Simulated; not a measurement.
# Tl3Se3As, r2SCAN: a self-consistent calculation at fixed positions

Program: an electronic-structure code (development build), plane waves with its own PAW datasets. The cell is disordered. It was generated, and needn't be a real material.

## Input

Lengths are in Å, energies in eV and positions fractional. Keys for the starting density, mixing and convergence are left out.

```yaml
crystal:
  lattice:
    - [6.053669, 0.189801, -0.271077]
    - [0.620567, 5.403477, 0.230834]
    - [-0.233938, 0.189831, 6.770991]
  atoms:
    - { symbol: Tl, position: [0.360085, 0.695614, 0.659338] }
    - { symbol: Tl, position: [0.033927, 0.913169, 0.089322] }
    - { symbol: Tl, position: [0.490593, 0.171286, 0.973085] }
    - { symbol: Se, position: [0.945484, 0.451979, 0.834084] }
    - { symbol: Se, position: [0.886813, 0.067276, 0.535354] }
    - { symbol: Se, position: [0.684633, 0.617279, 0.306611] }
    - { symbol: As, position: [0.187774, 0.370169, 0.315452] }
kpoints:
  mp_grid: { grid: [3, 4, 3], shift: [0.0, 0.0, 0.0] }
magnetization:
  spin_polarized: false
scf:
  occupations: { method: gaussian, width: 0.2685 }
  lower_state_search: "off"
hamiltonian:
  pseudopotentials: { kind: paw }
  xc: r2scan
basis:
  ecutwfc: 500
```

## Result

- Free energy: -55673.0098 eV per cell, -7953.2871 eV per atom (its zero depends on the PAW datasets)
- Energy extrapolated to zero smearing: -55672.9206 eV per cell
- Valence electrons: 102
- k-points at the start of the run: 19
- Spin: not polarised

Electrons near each atom are the smooth valence density's integral over a sphere (radii in Å: Tl 1.40, Se 1.40, As 1.40). The spheres may overlap, only waves up to 11 Å⁻¹ are summed, and the values aren't ionic charges.

| Atom | Electrons |
|---|---|
| Tl 1 | 11.16 |
| Tl 2 | 11.19 |
| Tl 3 | 11.15 |
| Se 4 | 14.72 |
| Se 5 | 14.64 |
| Se 6 | 14.69 |
| As 7 | 13.56 |

Long-wave Fourier components of the smooth valence density, as the integral over the cell of the density times exp(-iG·r), in electrons:

| h k l | d, Å | Re | Im |
|---|---|---|---|
| 0 0 1 | 6.736 | -3.01 | -4.96 |
| 1 0 0 | 5.977 | 16.6 | 3.87 |
| 0 1 0 | 5.371 | -9.63 | -3.85 |
| 1 0 -1 | 4.682 | -2.23 | -6.30 |
| 0 1 1 | 4.370 | 2.79 | -2.68 |
| 1 1 0 | 4.328 | -0.80 | -4.58 |
| 1 0 1 | 4.286 | -1.25 | -1.98 |
| 0 1 -1 | 4.048 | -0.06 | -7.13 |
| 1 -1 0 | 3.728 | 7.06 | 9.65 |
| 1 1 -1 | 3.643 | -13.6 | -3.06 |
| 1 1 1 | 3.640 | -11.5 | 15.0 |
| 1 -1 -1 | 3.425 | -7.71 | 2.13 |
| 0 0 2 | 3.368 | -3.91 | 9.14 |
| 1 -1 1 | 3.120 | -16.3 | -54.4 |

This state isn't known to be the ground state.
